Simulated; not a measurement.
# S6C2, r2SCAN0: a self-consistent calculation at fixed positions

Program: an electronic-structure code (development build), plane waves with its own PAW datasets. The cell is a known structure type with other elements put in, at an estimated volume. It was generated, and needn't be a real material.

## Input

Lengths are in Å, energies in eV and positions fractional. Keys for the starting density, mixing and convergence are left out.

```yaml
crystal:
  lattice:
    - [5.457822, 0.0, 0.0]
    - [-2.728911, 4.72662, 0.0]
    - [-2.728911, 1.57554, 5.162538]
  atoms:
    - { symbol: S, position: [0.5833, 0.75, 0.75] }
    - { symbol: S, position: [0.25, 0.0833, 0.75] }
    - { symbol: S, position: [0.9167, 0.4167, 0.75] }
    - { symbol: S, position: [0.4167, 0.25, 0.25] }
    - { symbol: S, position: [0.75, 0.9167, 0.25] }
    - { symbol: S, position: [0.0833, 0.5833, 0.25] }
    - { symbol: C, position: [0.0, 0.0, 0.0] }
    - { symbol: C, position: [0.5, 0.5, 0.5] }
kpoints:
  mp_grid: { grid: [2, 2, 2], shift: [0, 0, 0] }
magnetization:
  spin_polarized: false
scf:
  occupations: { method: methfessel_paxton, width: 0.1251 }
hamiltonian:
  pseudopotentials: { kind: paw }
  xc: r2scan0
basis:
  ecutwfc: 500
```

## Result

The hybrid ran on the mesh above. Its free energy and density were then corrected to a 4×4×4 mesh, by adding the change that an r2SCAN run showed between the two meshes.

- Free energy: -5918.7913 eV per cell, -739.8489 eV per atom (its zero depends on the PAW datasets)
- Valence electrons: 44
- k-points at the start of the run: 4
- Spin: not polarised

Electrons near each atom are the smooth valence density's integral over a sphere (radii in Å: S 1.32, C 1.06). The spheres may overlap, only waves up to 11 Å⁻¹ are summed, and the values aren't ionic charges.

| Atom | Electrons |
|---|---|
| S 1 | 4.96 |
| S 2 | 4.96 |
| S 3 | 4.96 |
| S 4 | 4.96 |
| S 5 | 4.96 |
| S 6 | 4.96 |
| C 7 | 3.29 |
| C 8 | 3.29 |

Long-wave Fourier components of the smooth valence density, as its integral over the cell times exp(-iG·r), in electrons:

| h k l | d, Å | Re | Im |
|---|---|---|---|
| 0 1 1 | 4.035 | 5.44 | 0.00 |
| 1 0 -1 | 4.035 | 5.44 | 0.00 |
| 1 -1 0 | 4.035 | 5.44 | 0.00 |
| 0 1 -1 | 2.995 | 4.16 | 0.00 |
| 1 0 1 | 2.995 | 4.16 | 0.00 |
| 1 -1 -2 | 2.995 | 4.16 | 0.00 |
| 1 1 0 | 2.729 | -2.36 | 0.00 |
| 1 -2 -1 | 2.729 | -2.36 | 0.00 |
| 2 -1 -1 | 2.729 | -2.36 | 0.00 |
| 0 0 2 | 2.581 | -7.30 | 0.00 |
| 1 1 1 | 2.413 | 7.91 | 0.00 |
| 1 1 -1 | 2.413 | -7.91 | 0.00 |
| 1 -2 0 | 2.413 | 7.91 | 0.00 |
| 1 -2 -2 | 2.413 | -7.91 | 0.00 |

This state isn't known to be the ground state.
